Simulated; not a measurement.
# Pb4Bi4Cl4O8, PBE: a self-consistent calculation at fixed positions

Program: an electronic-structure code (development build), plane waves with its own PAW datasets. The cell is a slab in vacuum. It was generated, and needn't be a real material.

## Input

Lengths are in Å, energies in eV and positions fractional. Keys for the starting density, mixing and convergence are left out.

```yaml
crystal:
  lattice:
    - [6.802479, 0.0, 0.0]
    - [-2.278218, 5.09499, 0.0]
    - [0.0, 0.0, 28.46911739]
  atoms:
    - { symbol: Pb, position: [0.74559, 0.389951, 0.42875] }
    - { symbol: Pb, position: [0.7119, 0.377196, 0.62123593] }
    - { symbol: Pb, position: [0.22781, 0.61389, 0.33107172] }
    - { symbol: Pb, position: [0.191665, 0.620459, 0.52525007] }
    - { symbol: Bi, position: [0.163783, 0.110255, 0.42719198] }
    - { symbol: Bi, position: [0.126147, 0.091975, 0.6214907] }
    - { symbol: Bi, position: [0.816615, 0.916355, 0.33170295] }
    - { symbol: Bi, position: [0.781568, 0.914249, 0.52427046] }
    - { symbol: Cl, position: [0.477863, 0.753108, 0.42953102] }
    - { symbol: Cl, position: [0.442272, 0.750346, 0.62149872] }
    - { symbol: Cl, position: [0.492863, 0.244776, 0.32988414] }
    - { symbol: Cl, position: [0.454284, 0.249453, 0.52442693] }
    - { symbol: O, position: [0.972494, 0.746407, 0.47606121] }
    - { symbol: O, position: [0.931559, 0.746662, 0.66988316] }
    - { symbol: O, position: [0.992034, 0.248895, 0.38102823] }
    - { symbol: O, position: [0.95423, 0.261914, 0.57185382] }
    - { symbol: O, position: [0.979012, 0.255955, 0.47658144] }
    - { symbol: O, position: [0.933606, 0.248103, 0.67011586] }
    - { symbol: O, position: [0.986768, 0.75616, 0.38009408] }
    - { symbol: O, position: [0.952307, 0.739927, 0.57235533] }
kpoints:
  mp_grid: { grid: [3, 4, 1], shift: [0.0, 0.5, 0.0] }
magnetization:
  spin_polarized: false
scf:
  occupations: { method: fermi_dirac }
hamiltonian:
  pseudopotentials: { kind: paw }
  xc: pbe
basis:
  ecutwfc: 420
efield:
  axis: 3
  dipole_correction: true
```

## Result

- Free energy: -106066.9662 eV per cell, -5303.3483 eV per atom (its zero depends on the PAW datasets)
- Energy extrapolated to zero smearing: -106066.8371 eV per cell
- Valence electrons: 192
- k-points at the start of the run: 6
- Spin: not polarised

Electrons near each atom are the smooth valence density's integral over a sphere (radii in Å: Pb 1.40, Bi 1.40, Cl 1.28, O 0.95). The spheres may overlap, only waves up to 11 Å⁻¹ are summed, and the values aren't ionic charges.

| Atom | Electrons |
|---|---|
| Pb 1 | 11.86 |
| Pb 2 | 11.82 |
| Pb 3 | 11.77 |
| Pb 4 | 11.91 |
| Bi 5 | 12.75 |
| Bi 6 | 12.64 |
| Bi 7 | 12.72 |
| Bi 8 | 12.68 |
| Cl 9 | 6.18 |
| Cl 10 | 6.14 |
| Cl 11 | 6.15 |
| Cl 12 | 6.19 |
| O 13 | 5.61 |
| O 14 | 5.34 |
| O 15 | 5.66 |
| O 16 | 5.62 |
| O 17 | 5.64 |
| O 18 | 5.35 |
| O 19 | 5.61 |
| O 20 | 5.61 |

Long-wave Fourier components of the smooth valence density, as the integral over the cell of the density times exp(-iG·r), in electrons:

| h k l | d, Å | Re | Im |
|---|---|---|---|
| 0 0 1 | 28.469 | -148 | -10.6 |
| 0 0 2 | 14.235 | 51.0 | 7.53 |
| 0 0 3 | 9.490 | 24.2 | 5.31 |
| 0 0 4 | 7.117 | -36.4 | -11.3 |
| 1 0 0 | 6.210 | 45.6 | 10.1 |
| 1 0 1 | 6.067 | -40.6 | -3.08 |
| 1 0 -1 | 6.067 | -30.1 | -11.5 |
| 0 0 5 | 5.694 | 5.46 | 2.45 |
| 1 0 2 | 5.692 | 18.3 | -1.12 |
| 1 0 -2 | 5.692 | 7.32 | 3.88 |
| 1 0 3 | 5.196 | 4.12 | -0.68 |
| 1 0 -3 | 5.196 | 6.28 | 5.94 |
| 0 1 0 | 5.095 | 5.67 | -1.73 |
| 1 -1 0 | 5.087 | 7.46 | 2.60 |

This state isn't known to be the ground state.
